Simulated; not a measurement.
# O2Tl2F2Ca2, PBE: a self-consistent calculation at fixed positions

Program: an electronic-structure code (development build), plane waves with its own PAW datasets. The cell is a known structure type with other elements put in, then strained and with its atoms displaced. It was generated, and needn't be a real material.

## Input

Lengths are in Å, energies in eV and positions fractional. Keys for the starting density, mixing and convergence are left out.

```yaml
crystal:
  lattice:
    - [2.700672, 2.627737, 0.005298]
    - [2.716442, -2.643506, -0.073285]
    - [0.172379, -0.199244, -13.570545]
  atoms:
    - { symbol: O, position: [0.253395, 0.253754, 0.001552] }
    - { symbol: O, position: [0.763902, 0.773306, 0.002084] }
    - { symbol: Tl, position: [0.260294, 0.773097, 0.904808] }
    - { symbol: Tl, position: [0.751551, 0.252797, 0.093374] }
    - { symbol: F, position: [0.230164, 0.247462, 0.501132] }
    - { symbol: F, position: [0.746109, 0.727199, 0.49765] }
    - { symbol: Ca, position: [0.235855, 0.75138, 0.599101] }
    - { symbol: Ca, position: [0.7512, 0.248606, 0.40068] }
kpoints:
  mp_grid: { grid: [5, 5, 2], shift: [0.0, 0.0, 0.5] }
magnetization:
  spin_polarized: false
scf:
  occupations: { method: fermi_dirac }
  lower_state_search: "off"
hamiltonian:
  pseudopotentials: { kind: paw }
  xc: pbe
basis:
  ecutwfc: 420
```

## Result

- Free energy: -29274.7288 eV per cell, -3659.3411 eV per atom (its zero depends on the PAW datasets)
- Energy extrapolated to zero smearing: -29274.6524 eV per cell
- Valence electrons: 72
- k-points at the start of the run: 25
- Spin: not polarised

Electrons near each atom are the smooth valence density's integral over a sphere (radii in Å: O 0.95, Tl 1.40, F 0.96, Ca 1.40). The spheres may overlap, only waves up to 11 Å⁻¹ are summed, and the values aren't ionic charges.

| Atom | Electrons |
|---|---|
| O 1 | 5.57 |
| O 2 | 5.57 |
| Tl 3 | 11.26 |
| Tl 4 | 11.29 |
| F 5 | 6.75 |
| F 6 | 6.74 |
| Ca 7 | 8.43 |
| Ca 8 | 8.44 |

Long-wave Fourier components of the smooth valence density, as its integral over the cell times exp(-iG·r), in electrons:

| h k l | d, Å | Re | Im |
|---|---|---|---|
| 0 0 1 | 13.563 | 3.41 | -0.08 |
| 0 0 2 | 6.781 | 38.6 | -0.04 |
| 0 0 3 | 4.521 | -1.91 | -0.57 |
| 0 1 0 | 3.787 | 1.08 | -0.18 |
| 1 0 0 | 3.767 | 1.10 | 0.05 |
| 0 1 1 | 3.684 | -14.5 | 0.68 |
| 1 0 -1 | 3.633 | -18.0 | 0.03 |
| 1 0 1 | 3.626 | 15.7 | -0.08 |
| 0 1 -1 | 3.611 | 18.6 | -0.87 |
| 0 0 4 | 3.391 | 0.49 | -0.57 |
| 0 1 2 | 3.362 | -2.79 | 0.84 |
| 1 0 -2 | 3.298 | -1.61 | 1.19 |
| 1 0 2 | 3.288 | 3.47 | -0.82 |
| 0 1 -2 | 3.253 | 3.01 | -1.37 |

This state isn't known to be the ground state.
